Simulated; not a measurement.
# Cd2Be2O6, PBE: a self-consistent calculation at fixed positions

Program: an electronic-structure code (development build), plane waves with its own PAW datasets. The cell is a known structure type with other elements put in, at an estimated volume. It was generated, and needn't be a real material.

## Input

Lengths are in Å, energies in eV and positions fractional. Keys for the starting density, mixing and convergence are left out.

```yaml
crystal:
  lattice:
    - [2.287548, -1.686529, -4.202813]
    - [0.0, 2.842049, -4.202813]
    - [3.338759, 1.686529, 4.202813]
  atoms:
    - { symbol: Cd, position: [0.342, 0.342, 0.026] }
    - { symbol: Cd, position: [0.658, 0.658, 0.974] }
    - { symbol: Be, position: [0.156, 0.156, 0.468] }
    - { symbol: Be, position: [0.844, 0.844, 0.532] }
    - { symbol: O, position: [0.54, 0.97, 0.77] }
    - { symbol: O, position: [0.26, 0.54, 0.77] }
    - { symbol: O, position: [0.97, 0.26, 0.77] }
    - { symbol: O, position: [0.46, 0.03, 0.23] }
    - { symbol: O, position: [0.74, 0.46, 0.23] }
    - { symbol: O, position: [0.03, 0.74, 0.23] }
kpoints:
  mp_grid: { grid: [4, 4, 4], shift: [0.0, 0.0, 0.0] }
magnetization:
  spin_polarized: false
scf:
  occupations: { method: fermi_dirac }
  lower_state_search: "off"
hamiltonian:
  pseudopotentials: { kind: paw }
  xc: pbe
basis:
  ecutwfc: 420
```

## Result

- Free energy: -20085.7282 eV per cell, -2008.5728 eV per atom (its zero depends on the PAW datasets)
- Energy extrapolated to zero smearing: -20085.6197 eV per cell
- Valence electrons: 80
- k-points at the start of the run: 14
- Spin: not polarised

Electrons near each atom are the smooth valence density's integral over a sphere (radii in Å: Cd 1.40, Be 1.31, O 0.95). The spheres may overlap, only waves up to 11 Å⁻¹ are summed, and the values aren't ionic charges.

| Atom | Electrons |
|---|---|
| Cd 1 | 20.02 |
| Cd 2 | 20.02 |
| Be 3 | 1.55 |
| Be 4 | 1.55 |
| O 5 | 5.66 |
| O 6 | 5.66 |
| O 7 | 5.66 |
| O 8 | 5.66 |
| O 9 | 5.66 |
| O 10 | 5.66 |

Long-wave Fourier components of the smooth valence density, as its integral over the cell times exp(-iG·r), in electrons:

| h k l | d, Å | Re | Im |
|---|---|---|---|
| 0 0 1 | 4.804 | 34.9 | 0.00 |
| 1 0 0 | 4.203 | -16.9 | 0.00 |
| 0 1 0 | 4.203 | -16.9 | 0.00 |
| 1 1 -1 | 4.203 | -16.9 | 0.00 |
| 1 0 -1 | 3.751 | -18.3 | 0.00 |
| 0 1 -1 | 3.751 | -18.3 | 0.00 |
| 1 1 0 | 3.751 | -18.3 | 0.00 |
| 0 1 1 | 2.786 | -12.8 | 0.00 |
| 1 0 1 | 2.786 | -12.8 | 0.00 |
| 1 1 -2 | 2.786 | -12.8 | 0.00 |
| 1 2 -1 | 2.537 | 13.4 | 0.00 |
| 1 -1 0 | 2.537 | 13.4 | 0.00 |
| 2 1 -1 | 2.537 | 13.4 | 0.00 |
| 1 0 -2 | 2.410 | -6.08 | 0.00 |

This state isn't known to be the ground state.
